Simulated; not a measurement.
# Rh2Mn2Ga5Ru5, PBE: a self-consistent calculation at fixed positions

Program: an electronic-structure code (development build), plane waves with its own PAW datasets. The cell is a stack of two films. It was generated, and needn't be a real material.

## Input

Lengths are in Å, energies in eV and positions fractional. Keys for the starting density, mixing and convergence are left out.

```yaml
crystal:
  lattice:
    - [3.060421, -0.003176, -0.022426]
    - [-0.003176, 3.009538, 0.003046]
    - [-0.162549, 0.022077, 21.999802]
  atoms:
    - { symbol: Rh, position: [0.993559, 0.198809, 0.105679] }
    - { symbol: Rh, position: [0.961378, 0.196947, 0.247571] }
    - { symbol: Mn, position: [0.503775, 0.70163, 0.036058] }
    - { symbol: Mn, position: [0.445291, 0.726186, 0.180302] }
    - { symbol: Ga, position: [0.722769, 0.743502, 0.339789] }
    - { symbol: Ga, position: [0.682392, 0.765115, 0.477203] }
    - { symbol: Ga, position: [0.675318, 0.760093, 0.614659] }
    - { symbol: Ga, position: [0.73365, 0.773966, 0.747903] }
    - { symbol: Ga, position: [0.667849, 0.792887, 0.876019] }
    - { symbol: Ru, position: [0.207156, 0.260883, 0.410265] }
    - { symbol: Ru, position: [0.180739, 0.260576, 0.54974] }
    - { symbol: Ru, position: [0.182454, 0.276867, 0.676947] }
    - { symbol: Ru, position: [0.176677, 0.299561, 0.821545] }
    - { symbol: Ru, position: [0.188078, 0.294447, 0.949695] }
kpoints:
  mp_grid: { grid: [6, 6, 1], shift: [0.0, 0.0, 0.5] }
magnetization:
  spin_polarized: false
scf:
  occupations: { method: fermi_dirac }
  lower_state_search: "off"
hamiltonian:
  pseudopotentials: { kind: paw }
  xc: pbe
basis:
  ecutwfc: 420
```

## Result

- Free energy: -68911.6654 eV per cell, -4922.2618 eV per atom (its zero depends on the PAW datasets)
- Energy extrapolated to zero smearing: -68911.3216 eV per cell
- Valence electrons: 209
- k-points at the start of the run: 20
- Spin: not polarised

Electrons near each atom are the smooth valence density's integral over a sphere (radii in Å: Rh 1.40, Mn 1.40, Ga 1.40, Ru 1.40). The spheres may overlap, only waves up to 11 Å⁻¹ are summed, and the values aren't ionic charges.

| Atom | Electrons |
|---|---|
| Rh 1 | 16.20 |
| Rh 2 | 16.16 |
| Mn 3 | 14.43 |
| Mn 4 | 14.51 |
| Ga 5 | 12.18 |
| Ga 6 | 12.41 |
| Ga 7 | 12.65 |
| Ga 8 | 12.36 |
| Ga 9 | 12.70 |
| Ru 10 | 15.31 |
| Ru 11 | 15.34 |
| Ru 12 | 15.43 |
| Ru 13 | 15.50 |
| Ru 14 | 15.03 |

Long-wave Fourier components of the smooth valence density, as its integral over the cell times exp(-iG·r), in electrons:

| h k l | d, Å | Re | Im |
|---|---|---|---|
| 0 0 1 | 21.998 | 0.46 | 3.47 |
| 0 0 2 | 10.999 | -0.21 | -5.45 |
| 0 0 3 | 7.333 | -8.21 | -0.59 |
| 0 0 4 | 5.500 | -8.12 | 2.48 |
| 0 0 5 | 4.400 | 4.81 | -8.60 |
| 0 0 6 | 3.666 | -3.22 | -7.53 |
| 0 0 7 | 3.143 | -4.29 | 5.36 |
| 1 0 0 | 3.060 | 5.01 | -2.91 |
| 1 0 -1 | 3.037 | -8.62 | -4.28 |
| 1 0 1 | 3.025 | 1.08 | -8.79 |
| 0 1 0 | 3.010 | -1.50 | -2.61 |
| 0 1 1 | 2.983 | -1.72 | -4.54 |
| 0 1 -1 | 2.981 | -2.82 | 4.78 |
| 1 0 -2 | 2.959 | -7.33 | -12.0 |

This state isn't known to be the ground state.
